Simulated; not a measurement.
# OS, BLYP: a self-consistent calculation at fixed positions

Program: an electronic-structure code (development build), plane waves with its own PAW datasets. The system is an isolated atom, molecule or cluster in a periodic box.

## Input

Lengths are in Å, energies in eV and positions fractional. Keys for the starting density, mixing and convergence are left out.

```yaml
crystal:
  lattice:
    - [11.466104, 0.0, 0.0]
    - [0.0, 11.372003, 0.0]
    - [0.0, 0.0, 10.58323]
  atoms:
    - { symbol: O, position: [0.687385, 0.512215, 0.074568] }
    - { symbol: S, position: [0.819948, 0.464575, 0.020605] }
kpoints:
  mp_grid: { grid: [1, 1, 1], shift: [0.0, 0.0, 0.0] }
magnetization:
  spin_polarized: false
scf:
  occupations: { method: fermi_dirac }
  lower_state_search: "off"
hamiltonian:
  pseudopotentials: { kind: paw }
  xc: blyp
basis:
  ecutwfc: 420
```

## Result

- Free energy: -1472.5555 eV per cell, -736.2777 eV per atom (its zero depends on the PAW datasets)
- Energy extrapolated to zero smearing: -1472.4168 eV per cell
- Valence electrons: 12
- k-points at the start of the run: 1
- Spin: not polarised

Electrons near each atom are the smooth valence density's integral over a sphere (radii in Å: O 0.95, S 1.32). The spheres may overlap, only waves up to 11 Å⁻¹ are summed, and the values aren't ionic charges.

| Atom | Electrons |
|---|---|
| O 1 | 5.41 |
| S 2 | 5.20 |

Long-wave Fourier components of the smooth valence density, as its integral over the cell times exp(-iG·r), in electrons:

| h k l | d, Å | Re | Im |
|---|---|---|---|
| 1 0 0 | 11.466 | 0.00 | 10.5 |
| 0 1 0 | 11.372 | -11.3 | -0.73 |
| 0 0 1 | 10.583 | 10.7 | -3.41 |
| 1 1 0 | 8.074 | 0.74 | -10.6 |
| 1 -1 0 | 8.074 | -0.48 | -9.29 |
| 1 0 1 | 7.777 | 3.16 | 10.1 |
| 1 0 -1 | 7.777 | -2.90 | 8.65 |
| 0 1 1 | 7.747 | -10.0 | 2.57 |
| 0 1 -1 | 7.747 | -10.1 | -3.98 |
| 1 1 1 | 6.419 | -2.47 | -10.1 |
| 1 1 -1 | 6.419 | 3.62 | -8.77 |
| 1 -1 1 | 6.419 | -3.37 | -9.05 |
| 1 -1 -1 | 6.419 | 2.17 | -7.49 |
| 2 0 0 | 5.733 | -6.84 | -0.44 |

This state isn't known to be the ground state.
